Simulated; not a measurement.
# CoF6InCs2, PBE: a self-consistent calculation at fixed positions

Program: an electronic-structure code (development build), plane waves with its own PAW datasets. The cell is a slab in vacuum. It was generated, and needn't be a real material.

## Input

Lengths are in Å, energies in eV and positions fractional. Keys for the starting density, mixing and convergence are left out.

```yaml
crystal:
  lattice:
    - [6.289437, 0.0, 0.0]
    - [-2.94982, 5.673505, 0.0]
    - [0.0, 0.0, 21.08999587]
  atoms:
    - { symbol: Co, position: [0.715307, 0.295435, 0.52660019] }
    - { symbol: F, position: [0.371621, 0.112923, 0.46092327] }
    - { symbol: F, position: [0.563692, 0.945932, 0.59696531] }
    - { symbol: F, position: [0.085529, 0.475392, 0.59384768] }
    - { symbol: F, position: [0.919902, 0.651945, 0.46071108] }
    - { symbol: F, position: [0.913203, 0.08497, 0.45908009] }
    - { symbol: F, position: [0.550455, 0.465024, 0.59641403] }
    - { symbol: In, position: [0.045174, 0.949064, 0.40303469] }
    - { symbol: Cs, position: [0.386923, 0.614695, 0.46206543] }
    - { symbol: Cs, position: [0.074366, 0.944598, 0.58714106] }
kpoints:
  mp_grid: { grid: [3, 3, 1], shift: [0.0, 0.5, 0.0] }
magnetization:
  spin_polarized: true
scf:
  occupations: { method: methfessel_paxton, width: 0.0142 }
hamiltonian:
  pseudopotentials: { kind: paw }
  xc: pbe
efield:
  axis: 3
  dipole_correction: true
basis:
  ecutwfc: 420
```

## Result

- Free energy: -26915.7883 eV per cell, -2691.5788 eV per atom (its zero depends on the PAW datasets)
- Energy extrapolated to zero smearing: -26915.7881 eV per cell
- Valence electrons: 90
- k-points at the start of the run: 5
- Spin: collinear
- Total spin moment of the cell: about 2.9 μB

Electrons near each atom are the smooth valence density's integral over a sphere (radii in Å: Co 1.39, F 0.96, In 1.40, Cs 1.40). The spheres may overlap, only waves up to 11 Å⁻¹ are summed, and the values aren't ionic charges. The spin moments are the program's own, from other spheres that don't overlap.

| Atom | Electrons | Spin moment, μB |
|---|---|---|
| Co 1 | 15.42 | 2.60 |
| F 2 | 6.66 | -0.01 |
| F 3 | 6.53 | 0.22 |
| F 4 | 6.53 | 0.22 |
| F 5 | 6.68 | -0.02 |
| F 6 | 6.75 | -0.03 |
| F 7 | 6.52 | 0.24 |
| In 8 | 11.72 | -0.02 |
| Cs 9 | 6.68 | 0.00 |
| Cs 10 | 6.68 | 0.00 |

Long-wave Fourier components of the smooth valence density, as its integral over the cell times exp(-iG·r), in electrons:

| h k l | d, Å | Re | Im |
|---|---|---|---|
| 0 0 1 | 21.090 | -80.6 | 4.82 |
| 0 0 2 | 10.545 | 56.1 | -7.03 |
| 0 0 3 | 7.030 | -25.7 | 5.10 |
| 0 1 0 | 5.673 | 7.22 | -7.32 |
| 1 0 0 | 5.580 | 7.95 | 7.89 |
| 0 1 1 | 5.479 | -1.83 | 0.15 |
| 0 1 -1 | 5.479 | -9.27 | 16.0 |
| 1 -1 0 | 5.420 | -1.70 | -13.7 |
| 1 0 1 | 5.395 | -10.4 | -16.6 |
| 1 0 -1 | 5.395 | -2.50 | -0.32 |
| 0 0 4 | 5.272 | -0.46 | 0.72 |
| 1 -1 1 | 5.250 | -0.23 | 4.53 |
| 1 -1 -1 | 5.250 | 6.46 | 20.7 |
| 0 1 2 | 4.996 | -5.34 | 3.23 |

This state isn't known to be the ground state.
